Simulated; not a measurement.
# OIH, a composed functional: a self-consistent calculation at fixed positions

Program: an electronic-structure code (development build), plane waves with its own PAW datasets. The system is an isolated atom, molecule or cluster in a periodic box.

## Input

Lengths are in Å, energies in eV and positions fractional. Keys for the starting density, mixing and convergence are left out.

```yaml
crystal:
  lattice:
    - [11.648029, 0.0, 0.0]
    - [0.0, 10.073279, 0.0]
    - [0.0, 0.0, 9.585442]
  atoms:
    - { symbol: O, position: [0.439684172, 0.542293062, 0.490158137] }
    - { symbol: I, position: [0.604172566, 0.473774762, 0.518998765] }
    - { symbol: H, position: [0.395827434, 0.457706938, 0.481001235] }
kpoints:
  mp_grid: { grid: [1, 1, 1], shift: [0, 0, 0] }
magnetization:
  spin_polarized: false
scf:
  occupations: { method: fermi_dirac }
hamiltonian:
  pseudopotentials: { kind: paw }
  xc:
    exchange: pbe
    correlation: pbe
    exx: { coeff: 0.336, omega: 0.27 }
basis:
  ecutwfc: 420
```

## Result

- Free energy: -8100.2406 eV per cell, -2700.0802 eV per atom (its zero depends on the PAW datasets)
- Valence electrons: 24
- k-points at the start of the run: 1
- Spin: not polarised

Electrons near each atom are the smooth valence density's integral over a sphere (radii in Å: O 0.95, I 1.40, H 0.66). The spheres may overlap, only waves up to 11 Å⁻¹ are summed, and the values aren't ionic charges.

| Atom | Electrons |
|---|---|
| O 1 | 5.73 |
| I 2 | 15.04 |
| H 3 | 0.98 |

Long-wave Fourier components of the smooth valence density, as its integral over the cell times exp(-iG·r), in electrons:

| h k l | d, Å | Re | Im |
|---|---|---|---|
| 1 0 0 | 11.648 | -19.2 | 7.18 |
| 0 1 0 | 10.073 | -22.4 | -1.17 |
| 0 0 1 | 9.585 | -22.5 | 1.43 |
| 1 1 0 | 7.619 | 20.0 | -5.98 |
| 1 -1 0 | 7.619 | 15.9 | -7.42 |
| 1 0 1 | 7.402 | 16.8 | -7.68 |
| 1 0 -1 | 7.402 | 19.4 | -5.57 |
| 0 1 1 | 6.944 | 21.4 | -0.28 |
| 0 1 -1 | 6.944 | 20.7 | 2.39 |
| 1 1 1 | 5.965 | -17.9 | 6.68 |
| 1 1 -1 | 5.965 | -19.7 | 4.45 |
| 1 -1 1 | 5.965 | -13.5 | 7.69 |
| 1 -1 -1 | 5.965 | -16.5 | 5.99 |
| 2 0 0 | 5.824 | 8.11 | -9.47 |

This state isn't known to be the ground state.
